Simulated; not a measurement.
# GeTe2K2H2F4, PBE: a self-consistent calculation at fixed positions

Program: an electronic-structure code (development build), plane waves with its own PAW datasets. The cell is a stack of two films. It was generated, and needn't be a real material.

## Input

Lengths are in Å, energies in eV and positions fractional. Keys for the starting density, mixing and convergence are left out.

```yaml
crystal:
  lattice:
    - [4.945287, -0.07212, 0.090509]
    - [-2.188618, -4.046025, -0.01911]
    - [0.213008, -0.058553, 11.544841]
  atoms:
    - { symbol: Ge, position: [0.264782, 0.342736, 0.23853] }
    - { symbol: Te, position: [0.963628, 0.672914, 0.361746] }
    - { symbol: Te, position: [0.63098, 0.052309, 0.118245] }
    - { symbol: K, position: [0.254051, 0.419227, 0.927835] }
    - { symbol: K, position: [0.979137, 0.759058, 0.696983] }
    - { symbol: H, position: [0.606826, 0.096428, 0.804409] }
    - { symbol: H, position: [0.290861, 0.368338, 0.565526] }
    - { symbol: F, position: [0.711848, 0.288694, 0.869381] }
    - { symbol: F, position: [0.513295, 0.464007, 0.505978] }
    - { symbol: F, position: [0.534033, 0.887852, 0.734656] }
    - { symbol: F, position: [0.114422, 0.325739, 0.632076] }
kpoints:
  mp_grid: { grid: [4, 5, 2], shift: [0.5, 0.0, 0.0] }
magnetization:
  spin_polarized: false
scf:
  occupations: { method: fermi_dirac, width: 0.0581 }
  lower_state_search: "off"
hamiltonian:
  pseudopotentials: { kind: paw }
  xc: pbe
basis:
  ecutwfc: 420
```

## Result

- Free energy: -24599.4145 eV per cell, -2236.3104 eV per atom (its zero depends on the PAW datasets)
- Energy extrapolated to zero smearing: -24599.3861 eV per cell
- Valence electrons: 94
- k-points at the start of the run: 20
- Spin: not polarised

Electrons near each atom are the smooth valence density's integral over a sphere (radii in Å: Ge 1.40, Te 1.40, K 1.40, H 0.66, F 0.96). The spheres may overlap, only waves up to 11 Å⁻¹ are summed, and the values aren't ionic charges.

| Atom | Electrons |
|---|---|
| Ge 1 | 12.44 |
| Te 2 | 13.85 |
| Te 3 | 14.02 |
| K 4 | 7.84 |
| K 5 | 7.87 |
| H 6 | 0.94 |
| H 7 | 0.94 |
| F 8 | 6.79 |
| F 9 | 6.72 |
| F 10 | 6.75 |
| F 11 | 6.79 |

Long-wave Fourier components of the smooth valence density, as its integral over the cell times exp(-iG·r), in electrons:

| h k l | d, Å | Re | Im |
|---|---|---|---|
| 0 0 1 | 11.539 | -0.95 | -5.22 |
| 0 0 2 | 5.769 | -15.6 | -2.83 |
| 1 0 0 | 4.382 | -1.24 | -1.65 |
| 1 0 1 | 4.148 | -17.0 | 4.03 |
| 0 1 0 | 4.077 | -11.1 | -9.24 |
| 1 -1 0 | 4.069 | -1.14 | 5.43 |
| 1 0 -1 | 4.047 | -8.70 | 5.77 |
| 1 -1 1 | 3.867 | -16.8 | 8.30 |
| 0 1 1 | 3.856 | 9.34 | -11.3 |
| 0 0 3 | 3.846 | 1.99 | 1.15 |
| 0 1 -1 | 3.833 | 16.1 | -15.7 |
| 1 -1 -1 | 3.808 | -9.62 | 18.0 |
| 1 0 2 | 3.554 | -7.36 | 14.3 |
| 1 0 -2 | 3.429 | -5.08 | -4.34 |

This state isn't known to be the ground state.
